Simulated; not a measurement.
# Co3B2Ce, PBE: a self-consistent calculation at fixed positions

Program: an electronic-structure code (development build), plane waves with its own PAW datasets. The cell is strained, with displaced atoms. It was generated, and needn't be a real material.

## Input

Lengths are in Å, energies in eV and positions fractional. Keys for the starting density, mixing and convergence are left out.

```yaml
crystal:
  lattice:
    - [5.09683923, 0.01564658, -0.03986122]
    - [-2.53486929, 4.35266303, 0.01818866]
    - [-0.02392776, -0.00120741, 2.98436212]
  atoms:
    - { symbol: Co, position: [0.50037691, 0.02590183, 0.50477922] }
    - { symbol: Co, position: [0.48210748, 0.49766342, 0.53336292] }
    - { symbol: Co, position: [0.00319201, 0.50256891, 0.49729304] }
    - { symbol: B, position: [0.32830816, 0.67269307, 0.95670544] }
    - { symbol: B, position: [0.65117774, 0.33320607, 0.00058879] }
    - { symbol: Ce, position: [0.98456084, 0.99415915, 0.03440487] }
kpoints:
  mp_grid: { grid: [4, 4, 6], shift: [0.0, 0.5, 0.0] }
magnetization:
  spin_polarized: false
scf:
  occupations: { method: fermi_dirac, width: 0.0376 }
  lower_state_search: "off"
hamiltonian:
  pseudopotentials: { kind: paw }
  xc: pbe
basis:
  ecutwfc: 420
```

## Result

- Free energy: -22268.4966 eV per cell, -3711.4161 eV per atom (its zero depends on the PAW datasets)
- Energy extrapolated to zero smearing: -22268.4888 eV per cell
- Valence electrons: 69
- k-points at the start of the run: 48
- Spin: not polarised

Electrons near each atom are the smooth valence density's integral over a sphere (radii in Å: Co 1.39, B 1.15, Ce 1.40). The spheres may overlap, only waves up to 11 Å⁻¹ are summed, and the values aren't ionic charges.

| Atom | Electrons |
|---|---|
| Co 1 | 17.46 |
| Co 2 | 17.46 |
| Co 3 | 17.37 |
| B 4 | 3.11 |
| B 5 | 3.08 |
| Ce 6 | 9.53 |

Long-wave Fourier components of the smooth valence density, as its integral over the cell times exp(-iG·r), in electrons:

| h k l | d, Å | Re | Im |
|---|---|---|---|
| 1 0 0 | 4.412 | -9.33 | -1.33 |
| 1 -1 0 | 4.388 | -9.11 | -0.57 |
| 0 1 0 | 4.360 | -9.40 | -2.05 |
| 0 0 1 | 2.984 | -30.3 | 2.24 |
| 2 -1 0 | 2.548 | -6.26 | 0.49 |
| 1 1 0 | 2.532 | -6.29 | 4.30 |
| 1 -2 0 | 2.518 | -5.73 | -4.19 |
| 1 0 -1 | 2.488 | 12.4 | 5.40 |
| 1 -1 -1 | 2.483 | 13.9 | -0.65 |
| 0 1 -1 | 2.463 | 13.3 | 4.51 |
| 0 1 1 | 2.462 | 13.0 | -0.72 |
| 1 0 1 | 2.456 | 13.4 | -1.96 |
| 1 -1 1 | 2.453 | 13.0 | 2.14 |
| 2 0 0 | 2.206 | 32.2 | 2.13 |

This state isn't known to be the ground state.
